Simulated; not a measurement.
# N2H8F2, r2SCAN: a self-consistent calculation at fixed positions

Program: an electronic-structure code (development build), plane waves with its own PAW datasets. The cell is strained, with displaced atoms. It was generated, and needn't be a real material.

## Input

Lengths are in Å, energies in eV and positions fractional. Keys for the starting density, mixing and convergence are left out.

```yaml
crystal:
  lattice:
    - [4.450178, -0.029839, -0.008758]
    - [-2.25093, 3.861182, 0.007348]
    - [-0.014132, 0.005532, 7.223489]
  atoms:
    - { symbol: "N", position: [0.327423, 0.655706, 0.369753] }
    - { symbol: "N", position: [0.616586, 0.305244, 0.880935] }
    - { symbol: H, position: [0.346693, 0.677532, 0.22658] }
    - { symbol: H, position: [0.66822, 0.32178, 0.739186] }
    - { symbol: H, position: [0.481071, 0.570622, 0.402665] }
    - { symbol: H, position: [0.928082, 0.470796, 0.925795] }
    - { symbol: H, position: [0.421687, 0.894755, 0.443141] }
    - { symbol: H, position: [0.552666, 0.463662, 0.928257] }
    - { symbol: H, position: [0.092228, 0.584919, 0.414477] }
    - { symbol: H, position: [0.549136, 0.100818, 0.906562] }
    - { symbol: F, position: [0.360454, 0.682826, 0.986324] }
    - { symbol: F, position: [0.651481, 0.332007, 0.495972] }
kpoints:
  mp_grid: { grid: [5, 5, 3], shift: [0.0, 0.5, 0.0] }
magnetization:
  spin_polarized: false
scf:
  occupations: { method: methfessel_paxton, width: 0.0983 }
  lower_state_search: "off"
hamiltonian:
  pseudopotentials: { kind: paw }
  xc: r2scan
basis:
  ecutwfc: 500
```

## Result

- Free energy: -2518.8496 eV per cell, -209.9041 eV per atom (its zero depends on the PAW datasets)
- Energy extrapolated to zero smearing: -2518.8496 eV per cell
- Valence electrons: 32
- k-points at the start of the run: 38
- Spin: not polarised

Electrons near each atom are the smooth valence density's integral over a sphere (radii in Å: N 1.02, H 0.66, F 0.96). The spheres may overlap, only waves up to 11 Å⁻¹ are summed, and the values aren't ionic charges.

| Atom | Electrons |
|---|---|
| N 1 | 5.76 |
| N 2 | 5.80 |
| H 3 | 0.91 |
| H 4 | 0.90 |
| H 5 | 1.05 |
| H 6 | 0.64 |
| H 7 | 0.86 |
| H 8 | 1.08 |
| H 9 | 1.01 |
| H 10 | 1.42 |
| F 11 | 6.73 |
| F 12 | 6.72 |

Long-wave Fourier components of the smooth valence density, as its integral over the cell times exp(-iG·r), in electrons:

| h k l | d, Å | Re | Im |
|---|---|---|---|
| 0 0 1 | 7.223 | 0.28 | 0.20 |
| 1 -1 0 | 3.874 | -11.0 | -0.42 |
| 0 1 0 | 3.846 | -11.2 | 0.03 |
| 1 0 0 | 3.830 | -14.5 | -0.60 |
| 0 0 2 | 3.612 | 12.8 | 12.1 |
| 1 -1 -1 | 3.420 | -5.72 | 4.84 |
| 1 -1 1 | 3.408 | 6.02 | 4.94 |
| 0 1 1 | 3.397 | 6.76 | 5.20 |
| 0 1 -1 | 3.393 | -5.13 | 3.90 |
| 1 0 -1 | 3.387 | 4.10 | -3.24 |
| 1 0 1 | 3.380 | -6.46 | -5.00 |
| 1 -1 -2 | 2.647 | -4.27 | 3.37 |
| 1 -1 2 | 2.636 | -4.72 | -4.59 |
| 0 1 2 | 2.635 | -4.90 | -4.21 |

This state isn't known to be the ground state.
